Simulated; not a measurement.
# Si4Ce2Cu2, r2SCAN: a self-consistent calculation at fixed positions

Program: an electronic-structure code (development build), plane waves with its own PAW datasets. The cell is a known structure type with other elements put in, at an estimated volume. It was generated, and needn't be a real material.

## Input

Lengths are in Å, energies in eV and positions fractional. Keys for the starting density, mixing and convergence are left out.

```yaml
crystal:
  lattice:
    - [4.15078636, 0.0, 0.0]
    - [2.07539318, -8.84548186, 0.0]
    - [0.0, 0.0, -4.07320039]
  atoms:
    - { symbol: Si, position: [0.465, 0.07, 0.75] }
    - { symbol: Si, position: [0.535, 0.93, 0.25] }
    - { symbol: Ce, position: [0.1013, 0.7974, 0.75] }
    - { symbol: Ce, position: [0.8987, 0.2026, 0.25] }
    - { symbol: Si, position: [0.3246, 0.3508, 0.75] }
    - { symbol: Si, position: [0.6754, 0.6492, 0.25] }
    - { symbol: Cu, position: [0.751, 0.498, 0.75] }
    - { symbol: Cu, position: [0.249, 0.502, 0.25] }
kpoints:
  mp_grid: { grid: [5, 2, 5], shift: [0.5, 0.0, 0.5] }
magnetization:
  spin_polarized: true
scf:
  occupations: { method: fermi_dirac, width: 0.0105 }
hamiltonian:
  pseudopotentials: { kind: paw }
  xc: r2scan
basis:
  ecutwfc: 500
```

## Result

- Free energy: -29003.0907 eV per cell, -3625.3863 eV per atom (its zero depends on the PAW datasets)
- Energy extrapolated to zero smearing: -29003.0899 eV per cell
- Valence electrons: 78
- k-points at the start of the run: 18
- Spin: collinear
- Total spin moment of the cell: about 2.1 μB

Electrons near each atom are the smooth valence density's integral over a sphere (radii in Å: Si 1.40, Ce 1.40, Cu 1.40). The spheres may overlap, only waves up to 11 Å⁻¹ are summed, and the values aren't ionic charges. The spin moments are the program's own, from other spheres that don't overlap.

| Atom | Electrons | Spin moment, μB |
|---|---|---|
| Si 1 | 3.58 | 0.02 |
| Si 2 | 3.58 | 0.02 |
| Ce 3 | 9.33 | 0.90 |
| Ce 4 | 9.33 | 0.90 |
| Si 5 | 3.47 | 0.01 |
| Si 6 | 3.47 | 0.01 |
| Cu 7 | 18.70 | 0.01 |
| Cu 8 | 18.70 | 0.01 |

Long-wave Fourier components of the smooth valence density, as its integral over the cell times exp(-iG·r), in electrons:

| h k l | d, Å | Re | Im |
|---|---|---|---|
| 0 1 0 | 8.845 | -28.3 | 0.00 |
| 0 2 0 | 4.423 | 22.5 | 0.00 |
| 1 0 0 | 4.041 | 5.48 | 0.00 |
| 1 1 0 | 4.041 | 5.48 | 0.00 |
| 0 1 1 | 3.700 | -7.06 | 0.00 |
| 0 1 -1 | 3.700 | 7.06 | 0.00 |
| 1 2 0 | 3.394 | -3.58 | 0.00 |
| 1 -1 0 | 3.394 | -3.57 | 0.00 |
| 0 2 1 | 2.996 | -6.21 | 0.00 |
| 0 2 -1 | 2.996 | 6.21 | 0.00 |
| 0 3 0 | 2.949 | -33.2 | 0.00 |
| 1 0 1 | 2.869 | -21.6 | 0.00 |
| 1 0 -1 | 2.869 | 21.6 | 0.00 |
| 1 1 1 | 2.869 | 21.6 | 0.00 |

This state isn't known to be the ground state. An open f shell has many self-consistent states, and a run often ends in a higher one.
